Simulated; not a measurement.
# C2Rb2Pt, PBE: a self-consistent calculation at fixed positions

Program: an electronic-structure code (development build), plane waves with its own PAW datasets. The cell is a known structure type with other elements put in, at an estimated volume. It was generated, and needn't be a real material.

## Input

Lengths are in Å, energies in eV and positions fractional. Keys for the starting density, mixing and convergence are left out.

```yaml
crystal:
  lattice:
    - [2.718882, 4.709241, 0.0]
    - [-2.718882, 4.709241, 0.0]
    - [0.0, 0.0, 5.367434]
  atoms:
    - { symbol: C, position: [0.0, 0.0, 0.3809] }
    - { symbol: C, position: [0.0, 0.0, 0.6191] }
    - { symbol: Rb, position: [0.3333, 0.3334, 0.2775] }
    - { symbol: Rb, position: [0.6667, 0.6666, 0.7225] }
    - { symbol: Pt, position: [0.0, 0.0, 0.0] }
kpoints:
  mp_grid: { grid: [4, 4, 4], shift: [0.0, 0.0, 0.5] }
magnetization:
  spin_polarized: false
scf:
  occupations: { method: fermi_dirac, width: 0.1088 }
  lower_state_search: "off"
hamiltonian:
  pseudopotentials: { kind: paw }
  xc: pbe
basis:
  ecutwfc: 420
```

## Result

- Free energy: -19559.9104 eV per cell, -3911.9821 eV per atom (its zero depends on the PAW datasets)
- Energy extrapolated to zero smearing: -19559.9103 eV per cell
- Valence electrons: 44
- k-points at the start of the run: 20
- Spin: not polarised

Electrons near each atom are the smooth valence density's integral over a sphere (radii in Å: C 1.06, Rb 1.40, Pt 1.40). The spheres may overlap, only waves up to 11 Å⁻¹ are summed, and the values aren't ionic charges.

| Atom | Electrons |
|---|---|
| C 1 | 4.23 |
| C 2 | 4.23 |
| Rb 3 | 7.47 |
| Rb 4 | 7.47 |
| Pt 5 | 17.13 |

Long-wave Fourier components of the smooth valence density, as its integral over the cell times exp(-iG·r), in electrons:

| h k l | d, Å | Re | Im |
|---|---|---|---|
| 0 0 1 | 5.367 | 8.03 | 0.00 |
| 0 1 0 | 4.709 | 15.0 | 0.00 |
| 1 0 0 | 4.709 | 15.0 | 0.00 |
| 1 1 0 | 4.709 | 15.0 | 0.00 |
| 0 1 1 | 3.540 | 0.68 | 0.00 |
| 0 1 -1 | 3.540 | 17.9 | 0.00 |
| 1 0 1 | 3.540 | 0.68 | 0.00 |
| 1 0 -1 | 3.540 | 17.9 | 0.00 |
| 1 1 1 | 3.540 | 17.9 | 0.00 |
| 1 1 -1 | 3.540 | 0.68 | 0.00 |
| 1 2 0 | 2.719 | 21.0 | 0.00 |
| 1 -1 0 | 2.719 | 21.0 | 0.00 |
| 2 1 0 | 2.719 | 21.0 | 0.00 |
| 0 0 2 | 2.684 | 3.43 | 0.00 |

This state isn't known to be the ground state.
